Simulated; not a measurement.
# SnF2N2H4, PBEsol: a self-consistent calculation at fixed positions

Program: an electronic-structure code (development build), plane waves with its own PAW datasets. The cell is strained, with displaced atoms. It was generated, and needn't be a real material.

## Input

Lengths are in Å, energies in eV and positions fractional. Keys for the starting density, mixing and convergence are left out.

```yaml
crystal:
  lattice:
    - [-0.003825, 3.266533, -0.015515]
    - [5.365937, -1.639561, -0.006607]
    - [1.38266, 0.021567, -4.876331]
  atoms:
    - { symbol: Sn, position: [0.018834, 0.9963, 0.999033] }
    - { symbol: F, position: [0.8672, 0.774547, 0.733752] }
    - { symbol: F, position: [0.109732, 0.231718, 0.24925] }
    - { symbol: "N", position: [0.608579, 0.208386, 0.753304] }
    - { symbol: "N", position: [0.404425, 0.769944, 0.223874] }
    - { symbol: H, position: [0.604413, 0.221007, 0.560866] }
    - { symbol: H, position: [0.387731, 0.780167, 0.432198] }
    - { symbol: H, position: [0.688688, 0.39436, 0.77893] }
    - { symbol: H, position: [0.310473, 0.59291, 0.234813] }
kpoints:
  mp_grid: { grid: [6, 4, 4], shift: [0.0, 0.5, 0.0] }
magnetization:
  spin_polarized: false
scf:
  occupations: { method: fermi_dirac, width: 0.123 }
  lower_state_search: "off"
hamiltonian:
  pseudopotentials: { kind: paw }
  xc: pbesol
basis:
  ecutwfc: 420
```

## Result

- Free energy: -8373.3356 eV per cell, -930.3706 eV per atom (its zero depends on the PAW datasets)
- Energy extrapolated to zero smearing: -8373.3356 eV per cell
- Valence electrons: 42
- k-points at the start of the run: 48
- Spin: not polarised

Electrons near each atom are the smooth valence density's integral over a sphere (radii in Å: Sn 1.40, F 0.96, N 1.02, H 0.66). The spheres may overlap, only waves up to 11 Å⁻¹ are summed, and the values aren't ionic charges.

| Atom | Electrons |
|---|---|
| Sn 1 | 12.62 |
| F 2 | 6.70 |
| F 3 | 6.70 |
| N 4 | 5.36 |
| N 5 | 5.36 |
| H 6 | 1.05 |
| H 7 | 0.84 |
| H 8 | 0.90 |
| H 9 | 1.11 |

Long-wave Fourier components of the smooth valence density, as its integral over the cell times exp(-iG·r), in electrons:

| h k l | d, Å | Re | Im |
|---|---|---|---|
| 0 1 0 | 5.157 | 13.6 | 0.31 |
| 0 0 1 | 4.872 | 9.85 | 0.09 |
| 0 1 1 | 4.159 | 6.84 | 1.06 |
| 0 1 -1 | 3.136 | 11.0 | -0.69 |
| 1 -1 0 | 3.118 | 10.6 | 0.20 |
| 1 0 0 | 3.110 | 9.31 | -0.17 |
| 1 0 1 | 2.738 | -4.93 | -1.87 |
| 1 -1 -1 | 2.720 | -4.76 | -0.50 |
| 0 2 1 | 2.593 | 6.81 | 0.71 |
| 0 2 0 | 2.578 | -8.78 | -0.04 |
| 1 -1 1 | 2.542 | 17.9 | -0.25 |
| 1 0 -1 | 2.518 | 18.0 | -1.06 |
| 0 1 2 | 2.483 | 6.75 | 0.15 |
| 0 0 2 | 2.436 | -8.65 | -1.65 |

This state isn't known to be the ground state.
